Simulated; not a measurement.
# Se2Na2Pd2, r2SCAN0: a self-consistent calculation at fixed positions

Program: an electronic-structure code (development build), plane waves with its own PAW datasets. The cell is a known structure type with other elements put in, at an estimated volume. It was generated, and needn't be a real material.

## Input

Lengths are in Å, energies in eV and positions fractional. Keys for the starting density, mixing and convergence are left out.

```yaml
crystal:
  lattice:
    - [4.100609, 0.0, 0.0]
    - [0.0, 4.100609, 0.0]
    - [0.0, 0.0, 6.821012]
  atoms:
    - { symbol: Se, position: [0.25, 0.25, 0.723] }
    - { symbol: Se, position: [0.75, 0.75, 0.277] }
    - { symbol: Na, position: [0.25, 0.25, 0.151] }
    - { symbol: Na, position: [0.75, 0.75, 0.849] }
    - { symbol: Pd, position: [0.75, 0.25, 0.5] }
    - { symbol: Pd, position: [0.25, 0.75, 0.5] }
kpoints:
  mp_grid: { grid: [3, 3, 2], shift: [0, 0, 0] }
magnetization:
  spin_polarized: false
scf:
  occupations: { method: fermi_dirac }
hamiltonian:
  pseudopotentials: { kind: paw }
  xc: r2scan0
basis:
  ecutwfc: 500
```

## Result

The hybrid ran on the mesh above. Its free energy and density were then corrected to a 5×5×3 mesh, by adding the change that an r2SCAN run showed between the two meshes.

- Free energy: -27904.3621 eV per cell, -4650.7270 eV per atom (its zero depends on the PAW datasets)
- Valence electrons: 86
- k-points at the start of the run: 6
- Spin: not polarised

Electrons near each atom are the smooth valence density's integral over a sphere (radii in Å: Se 1.40, Na 1.40, Pd 1.40). The spheres may overlap, only waves up to 11 Å⁻¹ are summed, and the values aren't ionic charges.

| Atom | Electrons |
|---|---|
| Se 1 | 15.16 |
| Se 2 | 15.16 |
| Na 3 | 8.33 |
| Na 4 | 8.33 |
| Pd 5 | 17.49 |
| Pd 6 | 17.49 |

Long-wave Fourier components of the smooth valence density, as its integral over the cell times exp(-iG·r), in electrons:

| h k l | d, Å | Re | Im |
|---|---|---|---|
| 0 0 1 | 6.821 | -28.3 | 0.00 |
| 0 1 1 | 3.514 | 12.0 | 0.00 |
| 0 1 -1 | 3.514 | -12.0 | 0.00 |
| 1 0 1 | 3.514 | 12.0 | 0.00 |
| 1 0 -1 | 3.514 | -12.0 | 0.00 |
| 0 0 2 | 3.410 | -1.11 | 0.00 |
| 1 1 0 | 2.900 | -11.6 | 0.00 |
| 1 -1 0 | 2.900 | 11.6 | 0.00 |
| 1 1 1 | 2.668 | -25.3 | 0.00 |
| 1 1 -1 | 2.668 | -25.3 | 0.00 |
| 1 -1 1 | 2.668 | 25.3 | 0.00 |
| 1 -1 -1 | 2.668 | 25.3 | 0.00 |
| 0 1 2 | 2.622 | -18.3 | 0.00 |
| 0 1 -2 | 2.622 | 18.3 | 0.00 |

This state isn't known to be the ground state.
